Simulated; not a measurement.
# SnTiPt, PBE: a self-consistent calculation at fixed positions

Program: an electronic-structure code (development build), plane waves with its own PAW datasets. The cell matches entry 1522660 of the Crystallography Open Database, at 1.042 times its volume per atom.

## Input

Lengths are in Å, energies in eV and positions fractional. Keys for the starting density, mixing and convergence are left out.

```yaml
crystal:
  lattice:
    - [0.0, 3.122518, 3.122518]
    - [3.122518, 0.0, 3.122518]
    - [3.122518, 3.122518, 0.0]
  atoms:
    - { symbol: Sn, position: [0.5, 0.5, 0.5] }
    - { symbol: Ti, position: [0.0, 0.0, 0.0] }
    - { symbol: Pt, position: [0.25, 0.25, 0.25] }
kpoints:
  mp_grid: { grid: [5, 5, 5], shift: [0.0, 0.0, 0.0] }
magnetization:
  spin_polarized: false
scf:
  occupations: { method: fermi_dirac }
  lower_state_search: "off"
hamiltonian:
  pseudopotentials: { kind: paw }
  xc: pbe
basis:
  ecutwfc: 420
```

## Result

- Free energy: -21049.3569 eV per cell, -7016.4523 eV per atom (its zero depends on the PAW datasets)
- Energy extrapolated to zero smearing: -21049.3552 eV per cell
- Valence electrons: 44
- k-points at the start of the run: 10
- Spin: not polarised

Electrons near each atom are the smooth valence density's integral over a sphere (radii in Å: Sn 1.40, Ti 1.40, Pt 1.40). The spheres may overlap, only waves up to 11 Å⁻¹ are summed, and the values aren't ionic charges.

| Atom | Electrons |
|---|---|
| Sn 1 | 12.43 |
| Ti 2 | 10.78 |
| Pt 3 | 17.22 |

Long-wave Fourier components of the smooth valence density, as the integral over the cell of the density times exp(-iG·r), in electrons:

| h k l | d, Å | Re | Im |
|---|---|---|---|
| 0 0 1 | 3.606 | -1.14 | -12.6 |
| 0 1 0 | 3.606 | -1.14 | -12.6 |
| 1 0 0 | 3.606 | -1.14 | -12.6 |
| 1 1 1 | 3.606 | -1.14 | 12.6 |
| 0 1 1 | 3.123 | 4.64 | 0.00 |
| 1 0 1 | 3.123 | 4.64 | 0.00 |
| 1 1 0 | 3.123 | 4.64 | 0.00 |
| 0 1 -1 | 2.208 | 18.7 | 0.00 |
| 1 0 -1 | 2.208 | 18.7 | 0.00 |
| 1 1 2 | 2.208 | 18.7 | 0.00 |
| 1 -1 0 | 2.208 | 18.7 | 0.00 |
| 1 2 1 | 2.208 | 18.7 | 0.00 |
| 2 1 1 | 2.208 | 18.7 | 0.00 |
| 0 1 2 | 1.883 | -0.34 | 5.54 |

This state isn't known to be the ground state.
